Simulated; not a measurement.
# Cr2P2, PBE +U: a self-consistent calculation at fixed positions

Program: an electronic-structure code (development build), plane waves with its own PAW datasets. The cell is a known structure type with other elements put in, at an estimated volume. It was generated, and needn't be a real material.

## Input

Lengths are in Å, energies in eV and positions fractional. Keys for the starting density, mixing and convergence are left out.

```yaml
crystal:
  lattice:
    - [2.75028781, 2.75028781, 0.0]
    - [-2.75028781, 2.75028781, 0.0]
    - [0.0, 0.0, 5.50057563]
  atoms:
    - { symbol: Cr, position: [0.0, 0.0, 0.0], spin: 3.0 }
    - { symbol: Cr, position: [0.5, 0.5, 0.5], spin: -3.0 }
    - { symbol: P, position: [0.5, 0.0, 0.25] }
    - { symbol: P, position: [0.0, 0.5, 0.75] }
kpoints:
  mp_grid: { grid: [5, 5, 3], shift: [0.5, 0.5, 0.0] }
magnetization:
  spin_polarized: true
scf:
  occupations: { method: fermi_dirac, width: 0.0278 }
hamiltonian:
  pseudopotentials: { kind: paw }
  xc: pbe
  hubbard:
    projectors: all-electron-ortho-atomic
    sites: [{ species: Cr, l: d, u_eff: 5.31 }]
basis:
  ecutwfc: 420
```

## Result

- Free energy: -8260.7442 eV per cell, -2065.1861 eV per atom (its zero depends on the PAW datasets)
- Energy extrapolated to zero smearing: -8260.7416 eV per cell
- Valence electrons: 38
- k-points at the start of the run: 12
- Spin: collinear
- Total spin moment of the cell: about -6.0 μB

Electrons near each atom are the smooth valence density's integral over a sphere (radii in Å: Cr 1.40, P 1.39). The spheres may overlap, only waves up to 11 Å⁻¹ are summed, and the values aren't ionic charges. The spin moments are the program's own, from other spheres that don't overlap.

| Atom | Electrons | Spin moment, μB |
|---|---|---|
| Cr 1 | 13.31 | -3.38 |
| Cr 2 | 13.31 | -3.38 |
| P 3 | 4.66 | 0.58 |
| P 4 | 4.66 | 0.58 |

Long-wave Fourier components of the smooth valence density, as the integral over the cell of the density times exp(-iG·r), in electrons:

| h k l | d, Å | Re | Im |
|---|---|---|---|
| 0 1 1 | 3.176 | 19.4 | -4.08 |
| 0 1 -1 | 3.176 | 19.4 | 4.08 |
| 1 0 1 | 3.176 | 19.4 | 4.08 |
| 1 0 -1 | 3.176 | 19.4 | -4.08 |
| 0 0 2 | 2.750 | 14.8 | 0.00 |
| 1 1 0 | 2.750 | 14.8 | 0.00 |
| 1 -1 0 | 2.750 | 14.8 | 0.00 |
| 1 1 2 | 1.945 | 13.5 | 0.00 |
| 1 1 -2 | 1.945 | 13.5 | 0.00 |
| 1 -1 2 | 1.945 | 13.5 | 0.00 |
| 1 -1 -2 | 1.945 | 13.5 | 0.00 |
| 0 2 0 | 1.945 | 13.5 | 0.00 |
| 2 0 0 | 1.945 | 13.5 | 0.00 |
| 0 1 3 | 1.659 | 10.6 | -0.25 |

This state isn't known to be the ground state.
